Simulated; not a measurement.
# Ca2Cd2As2, PBE0: a self-consistent calculation at fixed positions

Program: an electronic-structure code (development build), plane waves with its own PAW datasets. The cell is a known structure type with other elements put in, then strained and with its atoms displaced. It was generated, and needn't be a real material.

## Input

Lengths are in Å, energies in eV and positions fractional. Keys for the starting density, mixing and convergence are left out.

```yaml
crystal:
  lattice:
    - [4.339568, 0.021779, 0.002337]
    - [-2.150923, 3.608633, 0.04]
    - [0.005653, 0.115012, 10.223016]
  atoms:
    - { symbol: Ca, position: [0.051909, 0.015338, 0.98821] }
    - { symbol: Ca, position: [0.979527, 0.986497, 0.494142] }
    - { symbol: Cd, position: [0.340953, 0.68312, 0.74445] }
    - { symbol: Cd, position: [0.663962, 0.304015, 0.251941] }
    - { symbol: As, position: [0.3092, 0.662074, 0.242519] }
    - { symbol: As, position: [0.663953, 0.29912, 0.746444] }
kpoints:
  mp_grid: { grid: [3, 3, 1], shift: [0, 0, 0] }
magnetization:
  spin_polarized: false
scf:
  occupations: { method: methfessel_paxton, width: 0.2474 }
hamiltonian:
  pseudopotentials: { kind: paw }
  xc: pbe0
basis:
  ecutwfc: 420
```

## Result

The hybrid ran on the mesh above. Its free energy and density were then corrected to a 5×5×2 mesh, by adding the change that a PBE run showed between the two meshes.

- Free energy: -29866.4763 eV per cell, -4977.7460 eV per atom (its zero depends on the PAW datasets)
- Valence electrons: 90
- k-points at the start of the run: 5
- Spin: not polarised

Electrons near each atom are the smooth valence density's integral over a sphere (radii in Å: Ca 1.40, Cd 1.40, As 1.40). The spheres may overlap, only waves up to 11 Å⁻¹ are summed, and the values aren't ionic charges.

| Atom | Electrons |
|---|---|
| Ca 1 | 8.28 |
| Ca 2 | 8.28 |
| Cd 3 | 19.11 |
| Cd 4 | 19.07 |
| As 5 | 14.27 |
| As 6 | 14.33 |

Long-wave Fourier components of the smooth valence density, as its integral over the cell times exp(-iG·r), in electrons:

| h k l | d, Å | Re | Im |
|---|---|---|---|
| 0 0 1 | 10.221 | -0.57 | 0.33 |
| 0 0 2 | 5.111 | -44.7 | -0.84 |
| 1 0 0 | 3.739 | -13.7 | -1.86 |
| 1 -1 0 | 3.705 | -19.7 | 0.35 |
| 0 1 0 | 3.619 | -8.00 | -1.69 |
| 1 0 1 | 3.525 | 5.48 | -5.13 |
| 1 0 -1 | 3.497 | -5.42 | -1.40 |
| 1 -1 -1 | 3.495 | 6.55 | -2.26 |
| 1 -1 1 | 3.471 | -6.40 | -0.45 |
| 0 1 1 | 3.436 | -7.22 | 0.85 |
| 0 0 3 | 3.407 | 1.13 | 0.67 |
| 0 1 -1 | 3.387 | 7.30 | -2.24 |
| 1 0 2 | 3.035 | 32.6 | 1.52 |
| 1 -1 -2 | 3.015 | 38.0 | -4.70 |

This state isn't known to be the ground state.
